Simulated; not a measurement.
# Tl2Se4Al2, r2SCAN: a self-consistent calculation at fixed positions

Program: an electronic-structure code (development build), plane waves with its own PAW datasets. The cell is a known structure type with other elements put in, at an estimated volume, with no exact symmetry. It was generated, and needn't be a real material.

## Input

Lengths are in Å, energies in eV and positions fractional. Keys for the starting density, mixing and convergence are left out.

```yaml
crystal:
  lattice:
    - [-0.11653989, 0.07180833, 6.20345412]
    - [3.72442678, -3.97289802, 2.98066298]
    - [3.83904719, 3.97097855, -3.13047903]
  atoms:
    - { symbol: Tl, position: [0.239288, 0.00612, 0.987336] }
    - { symbol: Tl, position: [0.753705, 0.995003, 0.990018] }
    - { symbol: Se, position: [0.668147, 0.492743, 0.837821] }
    - { symbol: Se, position: [0.164581, 0.164723, 0.509481] }
    - { symbol: Se, position: [0.335721, 0.496873, 0.150722] }
    - { symbol: Se, position: [0.832717, 0.840294, 0.501644] }
    - { symbol: Al, position: [0.747791, 0.497372, 0.500527] }
    - { symbol: Al, position: [0.260181, 0.497854, 0.515434] }
kpoints:
  mp_grid: { grid: [4, 4, 4], shift: [0.0, 0.0, 0.5] }
magnetization:
  spin_polarized: false
scf:
  occupations: { method: fermi_dirac }
  lower_state_search: "off"
hamiltonian:
  pseudopotentials: { kind: paw }
  xc: r2scan
basis:
  ecutwfc: 500
```

## Result

- Free energy: -45916.9153 eV per cell, -5739.6144 eV per atom (its zero depends on the PAW datasets)
- Energy extrapolated to zero smearing: -45916.9147 eV per cell
- Valence electrons: 96
- k-points at the start of the run: 32
- Spin: not polarised

Electrons near each atom are the smooth valence density's integral over a sphere (radii in Å: Tl 1.40, Se 1.40, Al 1.40). The spheres may overlap, only waves up to 11 Å⁻¹ are summed, and the values aren't ionic charges.

| Atom | Electrons |
|---|---|
| Tl 1 | 11.25 |
| Tl 2 | 11.25 |
| Se 3 | 15.18 |
| Se 4 | 15.16 |
| Se 5 | 15.10 |
| Se 6 | 15.12 |
| Al 7 | 2.21 |
| Al 8 | 2.19 |

Long-wave Fourier components of the smooth valence density, as the integral over the cell of the density times exp(-iG·r), in electrons:

| h k l | d, Å | Re | Im |
|---|---|---|---|
| 0 0 1 | 5.500 | 4.83 | 3.17 |
| 0 1 0 | 5.498 | 4.01 | -1.27 |
| 1 0 0 | 4.959 | 0.82 | 0.30 |
| 1 0 -1 | 4.886 | -1.60 | -1.27 |
| 1 1 -1 | 4.849 | 0.64 | 0.54 |
| 1 1 0 | 4.705 | 1.45 | 0.39 |
| 0 1 -1 | 4.007 | -8.43 | -1.38 |
| 0 1 1 | 3.780 | -6.99 | 0.79 |
| 1 -1 0 | 3.126 | 34.8 | 0.05 |
| 2 1 -1 | 3.099 | 29.4 | 0.61 |
| 1 0 1 | 3.078 | -32.1 | -0.19 |
| 1 1 -2 | 3.071 | -31.7 | 0.53 |
| 1 -1 -1 | 3.052 | -31.1 | -0.57 |
| 1 0 -2 | 3.026 | 34.2 | -0.94 |

This state isn't known to be the ground state.
